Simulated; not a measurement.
# Mn4O8H4, PBE +U: a self-consistent calculation at fixed positions

Program: an electronic-structure code (development build), plane waves with its own PAW datasets. The cell is strained, with displaced atoms. It was generated, and needn't be a real material.

## Input

Lengths are in Å, energies in eV and positions fractional. Keys for the starting density, mixing and convergence are left out.

```yaml
crystal:
  lattice:
    - [10.436989, -0.187007, 0.036847]
    - [-0.050333, 2.880455, 0.02663]
    - [0.015731, 0.042241, 4.454297]
  atoms:
    - { symbol: Mn, position: [0.139172, 0.255471, 0.952016], spin: 4.5 }
    - { symbol: Mn, position: [0.35949, 0.774677, 0.450503], spin: -4.5 }
    - { symbol: Mn, position: [0.636805, 0.250362, 0.550712], spin: 4.5 }
    - { symbol: Mn, position: [0.861829, 0.751872, 0.051838], spin: -4.5 }
    - { symbol: O, position: [0.818511, 0.245543, 0.2965], spin: 0.0 }
    - { symbol: O, position: [0.687634, 0.755764, 0.79487], spin: 0.0 }
    - { symbol: O, position: [0.30826, 0.255157, 0.199897], spin: 0.0 }
    - { symbol: O, position: [0.185965, 0.750314, 0.703915], spin: 0.0 }
    - { symbol: O, position: [0.930282, 0.252987, 0.811758], spin: 0.0 }
    - { symbol: O, position: [0.572817, 0.758942, 0.306783], spin: 0.0 }
    - { symbol: O, position: [0.427379, 0.266434, 0.691523], spin: 0.0 }
    - { symbol: O, position: [0.069836, 0.754798, 0.195304], spin: 0.0 }
    - { symbol: H, position: [0.893624, 0.270468, 0.604581], spin: 0.0 }
    - { symbol: H, position: [0.60316, 0.744554, 0.111917], spin: 0.0 }
    - { symbol: H, position: [0.394972, 0.245255, 0.898866], spin: 0.0 }
    - { symbol: H, position: [0.104082, 0.740135, 0.396142], spin: 0.0 }
kpoints:
  mp_grid: { grid: [2, 6, 4], shift: [0.5, 0.5, 0.5] }
magnetization:
  spin_polarized: true
scf:
  occupations: { method: fermi_dirac }
hamiltonian:
  pseudopotentials: { kind: paw }
  xc: pbe
  hubbard:
    projectors: all-electron-ortho-atomic
    sites: [{ species: Mn, l: d, u: 5.69, j: 0.87 }]
basis:
  ecutwfc: 420
```

## Result

- Free energy: -20192.5270 eV per cell, -1262.0329 eV per atom (its zero depends on the PAW datasets)
- Energy extrapolated to zero smearing: -20192.5269 eV per cell
- Valence electrons: 112
- k-points at the start of the run: 24
- Spin: collinear
- Total spin moment of the cell: about 0.0 μB

Electrons near each atom are the smooth valence density's integral over a sphere (radii in Å: Mn 1.40, O 0.95, H 0.66). The spheres may overlap, only waves up to 11 Å⁻¹ are summed, and the values aren't ionic charges. The spin moments are the program's own, from other spheres that don't overlap.

| Atom | Electrons | Spin moment, μB |
|---|---|---|
| Mn 1 | 15.26 | 3.17 |
| Mn 2 | 15.14 | -3.20 |
| Mn 3 | 15.19 | 3.21 |
| Mn 4 | 15.31 | -3.19 |
| O 5 | 5.80 | 0.03 |
| O 6 | 5.78 | -0.03 |
| O 7 | 5.78 | 0.04 |
| O 8 | 5.79 | -0.04 |
| O 9 | 5.95 | 0.02 |
| O 10 | 6.01 | -0.01 |
| O 11 | 5.96 | 0.02 |
| O 12 | 5.97 | -0.01 |
| H 13 | 0.99 | 0.00 |
| H 14 | 1.19 | 0.00 |
| H 15 | 1.04 | 0.00 |
| H 16 | 1.08 | 0.00 |

Long-wave Fourier components of the smooth valence density, as its integral over the cell times exp(-iG·r), in electrons:

| h k l | d, Å | Re | Im |
|---|---|---|---|
| 1 0 0 | 10.432 | 0.52 | -0.39 |
| 2 0 0 | 5.216 | -9.74 | -0.08 |
| 0 0 1 | 4.454 | 0.10 | -0.28 |
| 1 0 1 | 4.107 | 31.7 | -0.61 |
| 1 0 -1 | 4.085 | 31.6 | 0.61 |
| 3 0 0 | 3.477 | 0.08 | 1.59 |
| 2 0 1 | 3.400 | 11.0 | 0.13 |
| 2 0 -1 | 3.374 | -11.1 | 0.14 |
| 0 1 0 | 2.879 | 1.19 | -0.07 |
| 1 -1 0 | 2.801 | -0.55 | -0.35 |
| 3 0 1 | 2.751 | -24.4 | 0.20 |
| 1 1 0 | 2.750 | -1.21 | -0.22 |
| 3 0 -1 | 2.731 | -26.2 | -0.54 |
| 4 0 0 | 2.608 | -40.6 | -0.58 |

This state isn't known to be the ground state.
